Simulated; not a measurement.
# Ge4Ni4Sc4, PBE: a self-consistent calculation at fixed positions

Program: an electronic-structure code (development build), plane waves with its own PAW datasets. The cell is a known structure type with other elements put in, then strained and with its atoms displaced. It was generated, and needn't be a real material.

## Input

Lengths are in Å, energies in eV and positions fractional. Keys for the starting density, mixing and convergence are left out.

```yaml
crystal:
  lattice:
    - [6.584177, 0.003493, 0.013566]
    - [0.002178, 4.000688, -0.032993]
    - [0.014593, -0.056929, 7.046415]
  atoms:
    - { symbol: Ge, position: [0.295875, 0.261093, 0.420108] }
    - { symbol: Ge, position: [0.202664, 0.747278, 0.894399] }
    - { symbol: Ge, position: [0.797335, 0.269368, 0.072243] }
    - { symbol: Ge, position: [0.682358, 0.754633, 0.597576] }
    - { symbol: Ni, position: [0.197998, 0.242524, 0.104029] }
    - { symbol: Ni, position: [0.305326, 0.765619, 0.585844] }
    - { symbol: Ni, position: [0.693518, 0.23274, 0.409467] }
    - { symbol: Ni, position: [0.806474, 0.771797, 0.911194] }
    - { symbol: Sc, position: [0.982565, 0.258908, 0.715403] }
    - { symbol: Sc, position: [0.505902, 0.763156, 0.194498] }
    - { symbol: Sc, position: [0.526212, 0.27386, 0.791139] }
    - { symbol: Sc, position: [0.989575, 0.761646, 0.298143] }
kpoints:
  mp_grid: { grid: [3, 5, 3], shift: [0.0, 0.5, 0.5] }
magnetization:
  spin_polarized: false
scf:
  occupations: { method: fermi_dirac, width: 0.0479 }
  lower_state_search: "off"
hamiltonian:
  pseudopotentials: { kind: paw }
  xc: pbe
basis:
  ecutwfc: 420
```

## Result

- Free energy: -49091.0467 eV per cell, -4090.9206 eV per atom (its zero depends on the PAW datasets)
- Energy extrapolated to zero smearing: -49091.0196 eV per cell
- Valence electrons: 172
- k-points at the start of the run: 23
- Spin: not polarised

Electrons near each atom are the smooth valence density's integral over a sphere (radii in Å: Ge 1.40, Ni 1.38, Sc 1.40). The spheres may overlap, only waves up to 11 Å⁻¹ are summed, and the values aren't ionic charges.

| Atom | Electrons |
|---|---|
| Ge 1 | 13.30 |
| Ge 2 | 13.28 |
| Ge 3 | 13.39 |
| Ge 4 | 13.40 |
| Ni 5 | 17.82 |
| Ni 6 | 17.99 |
| Ni 7 | 17.88 |
| Ni 8 | 18.07 |
| Sc 9 | 9.64 |
| Sc 10 | 9.54 |
| Sc 11 | 9.71 |
| Sc 12 | 9.52 |

Long-wave Fourier components of the smooth valence density, as its integral over the cell times exp(-iG·r), in electrons:

| h k l | d, Å | Re | Im |
|---|---|---|---|
| 0 0 1 | 7.046 | -0.27 | 2.24 |
| 1 0 0 | 6.584 | -1.70 | 2.79 |
| 1 0 1 | 4.821 | 19.0 | 2.93 |
| 1 0 -1 | 4.801 | 24.1 | 4.01 |
| 0 1 0 | 4.000 | 3.58 | 0.02 |
| 0 0 2 | 3.523 | 17.3 | 0.28 |
| 0 1 -1 | 3.503 | 25.4 | 0.98 |
| 0 1 1 | 3.455 | -28.1 | -1.00 |
| 1 1 0 | 3.421 | 1.61 | 0.11 |
| 1 -1 0 | 3.417 | -1.38 | 2.13 |
| 2 0 0 | 3.292 | -49.5 | -2.02 |
| 1 0 2 | 3.111 | -17.0 | 4.80 |
| 1 0 -2 | 3.101 | 12.9 | -2.82 |
| 1 -1 1 | 3.094 | 12.0 | -4.20 |

This state isn't known to be the ground state.
